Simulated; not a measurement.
# Pa, a composed functional: a self-consistent calculation at fixed positions

Program: an electronic-structure code (development build), plane waves with its own PAW datasets. The cell is a known structure type with other elements put in, at an estimated volume. It was generated, and needn't be a real material.

## Input

Lengths are in Å, energies in eV and positions fractional. Keys for the starting density, mixing and convergence are left out.

```yaml
crystal:
  lattice:
    - [-2.215018, 2.215018, 2.215018]
    - [2.215018, -2.215018, 2.215018]
    - [2.215018, 2.215018, -2.215018]
  atoms:
    - { symbol: Pa, position: [0.0, 0.0, 0.0] }
kpoints:
  mp_grid: { grid: [6, 6, 6], shift: [0.0, 0.0, 0.0] }
magnetization:
  spin_polarized: false
scf:
  occupations: { method: fermi_dirac }
  lower_state_search: "off"
hamiltonian:
  pseudopotentials: { kind: paw }
  xc: { exchange: rpbe, correlation: none }
basis:
  ecutwfc: 420
```

## Result

- Free energy: -13510.1089 eV per cell, -13510.1089 eV per atom (its zero depends on the PAW datasets)
- Energy extrapolated to zero smearing: -13509.9930 eV per cell
- Valence electrons: 13
- k-points at the start of the run: 16
- Spin: not polarised

Electrons near each atom are the smooth valence density's integral over a sphere (radii in Å: Pa 1.40). The spheres may overlap, only waves up to 11 Å⁻¹ are summed, and the values aren't ionic charges.

| Atom | Electrons |
|---|---|
| Pa 1 | 9.51 |

Long-wave Fourier components of the smooth valence density, as its integral over the cell times exp(-iG·r), in electrons:

| h k l | d, Å | Re | Im |
|---|---|---|---|
| 0 0 1 | 3.132 | 4.92 | 0.00 |
| 0 1 0 | 3.132 | 4.92 | 0.00 |
| 0 1 -1 | 3.132 | 4.92 | 0.00 |
| 1 0 0 | 3.132 | 4.92 | 0.00 |
| 1 0 -1 | 3.132 | 4.92 | 0.00 |
| 1 -1 0 | 3.132 | 4.92 | 0.00 |
| 1 1 -1 | 2.215 | 2.42 | 0.00 |
| 1 -1 1 | 2.215 | 2.42 | 0.00 |
| 1 -1 -1 | 2.215 | 2.42 | 0.00 |
| 0 1 1 | 1.809 | 1.13 | 0.00 |
| 0 1 -2 | 1.809 | 1.13 | 0.00 |
| 0 2 -1 | 1.809 | 1.13 | 0.00 |
| 1 0 1 | 1.809 | 1.13 | 0.00 |
| 1 0 -2 | 1.809 | 1.13 | 0.00 |

This state isn't known to be the ground state.
